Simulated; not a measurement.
# BaGaHSn, PBE: a self-consistent calculation at fixed positions

Program: an electronic-structure code (development build), plane waves with its own PAW datasets. The cell matches entry 4124016 of the Crystallography Open Database, at 1.023 times its volume per atom.

## Input

Lengths are in Å, energies in eV and positions fractional. Keys for the starting density, mixing and convergence are left out.

```yaml
crystal:
  lattice:
    - [4.594351, 0.0, 0.0]
    - [-2.297175, 3.978825, 0.0]
    - [0.0, 0.0, 5.339081]
  atoms:
    - { symbol: Ba, position: [0.0, 0.0, 0.0] }
    - { symbol: Ga, position: [0.6667, 0.3333, 0.5509] }
    - { symbol: H, position: [0.6667, 0.3333, 0.8737] }
    - { symbol: Sn, position: [0.3333, 0.6667, 0.4424] }
kpoints:
  mp_grid: { grid: [5, 5, 4], shift: [0.0, 0.0, 0.0] }
magnetization:
  spin_polarized: false
scf:
  occupations: { method: fermi_dirac }
  lower_state_search: "off"
hamiltonian:
  pseudopotentials: { kind: paw }
  xc: pbe
basis:
  ecutwfc: 420
```

## Result

- Free energy: -15774.6422 eV per cell, -3943.6605 eV per atom (its zero depends on the PAW datasets)
- Energy extrapolated to zero smearing: -15774.6385 eV per cell
- Valence electrons: 38
- k-points at the start of the run: 33
- Spin: not polarised

Electrons near each atom are the smooth valence density's integral over a sphere (radii in Å: Ba 1.40, Ga 1.40, H 0.66, Sn 1.40). The spheres may overlap, only waves up to 11 Å⁻¹ are summed, and the values aren't ionic charges.

| Atom | Electrons |
|---|---|
| Ba 1 | 7.37 |
| Ga 2 | 12.09 |
| H 3 | 0.66 |
| Sn 4 | 12.38 |

Long-wave Fourier components of the smooth valence density, as its integral over the cell times exp(-iG·r), in electrons:

| h k l | d, Å | Re | Im |
|---|---|---|---|
| 0 0 1 | 5.339 | -14.2 | 0.11 |
| 1 0 0 | 3.979 | -5.54 | 0.94 |
| 0 1 0 | 3.979 | -5.54 | -0.94 |
| 1 -1 0 | 3.979 | -5.55 | -0.94 |
| 0 1 1 | 3.190 | 17.7 | 0.11 |
| 0 1 -1 | 3.190 | 6.30 | 0.50 |
| 1 0 1 | 3.190 | 6.30 | -0.50 |
| 1 0 -1 | 3.190 | 17.7 | -0.11 |
| 1 -1 1 | 3.190 | 17.7 | 0.11 |
| 1 -1 -1 | 3.190 | 6.31 | 0.50 |
| 0 0 2 | 2.670 | 14.9 | 0.41 |
| 1 1 0 | 2.297 | 16.1 | 0.00 |
| 1 -2 0 | 2.297 | 16.1 | 0.00 |
| 2 -1 0 | 2.297 | 16.1 | 0.00 |

This state isn't known to be the ground state.
